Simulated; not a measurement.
# SrS5, PBE: a self-consistent calculation at fixed positions

Program: an electronic-structure code (development build), plane waves with its own PAW datasets. The system is an isolated atom, molecule or cluster in a periodic box.

## Input

Lengths are in Å, energies in eV and positions fractional. Keys for the starting density, mixing and convergence are left out.

```yaml
crystal:
  lattice:
    - [13.297045, 0.0, 0.0]
    - [0.0, 12.996353, 0.0]
    - [0.0, 0.0, 12.997896]
  atoms:
    - { symbol: Sr, position: [0.475099505, 0.507551516, 0.505813324] }
    - { symbol: S, position: [0.36019047, 0.588468855, 0.631519692] }
    - { symbol: S, position: [0.422915939, 0.368524067, 0.392037458] }
    - { symbol: S, position: [0.63980953, 0.581834248, 0.486497192] }
    - { symbol: S, position: [0.542352017, 0.396844868, 0.629881412] }
    - { symbol: S, position: [0.412271008, 0.631475933, 0.368480308] }
kpoints:
  mp_grid: { grid: [1, 1, 1], shift: [0.0, 0.0, 0.0] }
magnetization:
  spin_polarized: false
scf:
  occupations: { method: fermi_dirac }
  lower_state_search: "off"
hamiltonian:
  pseudopotentials: { kind: paw }
  xc: pbe
basis:
  ecutwfc: 420
```

## Result

- Free energy: -8043.7241 eV per cell, -1340.6207 eV per atom (its zero depends on the PAW datasets)
- Energy extrapolated to zero smearing: -8043.4296 eV per cell
- Valence electrons: 40
- k-points at the start of the run: 1
- Spin: not polarised

Electrons near each atom are the smooth valence density's integral over a sphere (radii in Å: Sr 1.40, S 1.32). The spheres may overlap, only waves up to 11 Å⁻¹ are summed, and the values aren't ionic charges.

| Atom | Electrons |
|---|---|
| Sr 1 | 8.75 |
| S 2 | 4.92 |
| S 3 | 4.93 |
| S 4 | 4.94 |
| S 5 | 4.96 |
| S 6 | 4.85 |

Long-wave Fourier components of the smooth valence density, as its integral over the cell times exp(-iG·r), in electrons:

| h k l | d, Å | Re | Im |
|---|---|---|---|
| 1 0 0 | 13.297 | -32.2 | -5.64 |
| 0 0 1 | 12.998 | -31.3 | 0.44 |
| 0 1 0 | 12.996 | -31.7 | 2.83 |
| 1 0 1 | 9.295 | 24.1 | 3.02 |
| 1 0 -1 | 9.295 | 26.5 | 2.98 |
| 1 1 0 | 9.294 | 26.9 | 3.17 |
| 1 -1 0 | 9.294 | 24.3 | 4.51 |
| 0 1 1 | 9.190 | 26.1 | -3.85 |
| 0 1 -1 | 9.190 | 24.4 | -0.93 |
| 1 1 1 | 7.560 | -21.5 | 1.63 |
| 1 1 -1 | 7.560 | -19.6 | -4.11 |
| 1 -1 1 | 7.560 | -18.9 | -3.77 |
| 1 -1 -1 | 7.560 | -22.0 | -1.57 |
| 2 0 0 | 6.649 | 15.4 | 8.58 |

This state isn't known to be the ground state.
